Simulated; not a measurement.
# In2Sb4S8Br2, r2SCAN: a self-consistent calculation at fixed positions

Program: an electronic-structure code (development build), plane waves with its own PAW datasets. The cell is strained, with displaced atoms. It was generated, and needn't be a real material.

## Input

Lengths are in Å, energies in eV and positions fractional. Keys for the starting density, mixing and convergence are left out.

```yaml
crystal:
  lattice:
    - [-0.01273, 3.940308, 0.018818]
    - [10.222349, -2.003366, -0.005296]
    - [-4.478776, 1.935115, -10.422456]
  atoms:
    - { symbol: In, position: [0.352638, 0.098997, 0.448743] }
    - { symbol: In, position: [0.673586, 0.887076, 0.565485] }
    - { symbol: Sb, position: [0.081958, 0.300545, 0.206939] }
    - { symbol: Sb, position: [0.954012, 0.696783, 0.802434] }
    - { symbol: Sb, position: [0.666007, 0.315743, 0.919117] }
    - { symbol: Sb, position: [0.304107, 0.684488, 0.104835] }
    - { symbol: S, position: [0.186465, 0.082507, 0.665647] }
    - { symbol: S, position: [0.830804, 0.947117, 0.351386] }
    - { symbol: S, position: [0.312494, 0.508546, 0.883192] }
    - { symbol: S, position: [0.705309, 0.500553, 0.118442] }
    - { symbol: S, position: [0.107477, 0.172555, 0.957714] }
    - { symbol: S, position: [0.900244, 0.793615, 0.025854] }
    - { symbol: S, position: [0.419205, 0.135243, 0.212602] }
    - { symbol: S, position: [0.502426, 0.869495, 0.785576] }
    - { symbol: Br, position: [0.969661, 0.326724, 0.520718] }
    - { symbol: Br, position: [0.094215, 0.673283, 0.454949] }
kpoints:
  mp_grid: { grid: [5, 2, 2], shift: [0.0, 0.0, 0.5] }
magnetization:
  spin_polarized: false
scf:
  occupations: { method: fermi_dirac }
  lower_state_search: "off"
hamiltonian:
  pseudopotentials: { kind: paw }
  xc: r2scan
basis:
  ecutwfc: 500
```

## Result

- Free energy: -50059.2415 eV per cell, -3128.7026 eV per atom (its zero depends on the PAW datasets)
- Energy extrapolated to zero smearing: -50059.2412 eV per cell
- Valence electrons: 148
- k-points at the start of the run: 10
- Spin: not polarised

Electrons near each atom are the smooth valence density's integral over a sphere (radii in Å: In 1.40, Sb 1.40, S 1.32, Br 1.40). The spheres may overlap, only waves up to 11 Å⁻¹ are summed, and the values aren't ionic charges.

| Atom | Electrons |
|---|---|
| In 1 | 11.38 |
| In 2 | 11.26 |
| Sb 3 | 12.89 |
| Sb 4 | 12.95 |
| Sb 5 | 13.06 |
| Sb 6 | 12.97 |
| S 7 | 5.28 |
| S 8 | 5.35 |
| S 9 | 5.32 |
| S 10 | 5.43 |
| S 11 | 5.30 |
| S 12 | 5.46 |
| S 13 | 5.27 |
| S 14 | 5.24 |
| Br 15 | 6.06 |
| Br 16 | 6.07 |

Long-wave Fourier components of the smooth valence density, as its integral over the cell times exp(-iG·r), in electrons:

| h k l | d, Å | Re | Im |
|---|---|---|---|
| 0 0 1 | 10.430 | 11.9 | -1.05 |
| 0 1 0 | 9.387 | 3.40 | 0.40 |
| 0 1 -1 | 8.950 | -15.3 | -1.72 |
| 0 1 1 | 5.913 | -43.5 | 2.11 |
| 0 1 -2 | 5.590 | -5.28 | -1.63 |
| 0 0 2 | 5.215 | 11.7 | 0.98 |
| 0 2 -1 | 5.099 | -14.7 | -2.12 |
| 0 2 0 | 4.694 | -27.4 | -2.70 |
| 0 2 -2 | 4.475 | -0.14 | 0.19 |
| 0 1 2 | 3.946 | 12.4 | -1.56 |
| 1 -1 1 | 3.849 | 10.5 | -4.64 |
| 1 0 0 | 3.847 | 8.11 | -5.55 |
| 0 1 -3 | 3.782 | -19.8 | -2.78 |
| 0 2 1 | 3.761 | -23.2 | -0.40 |

This state isn't known to be the ground state.
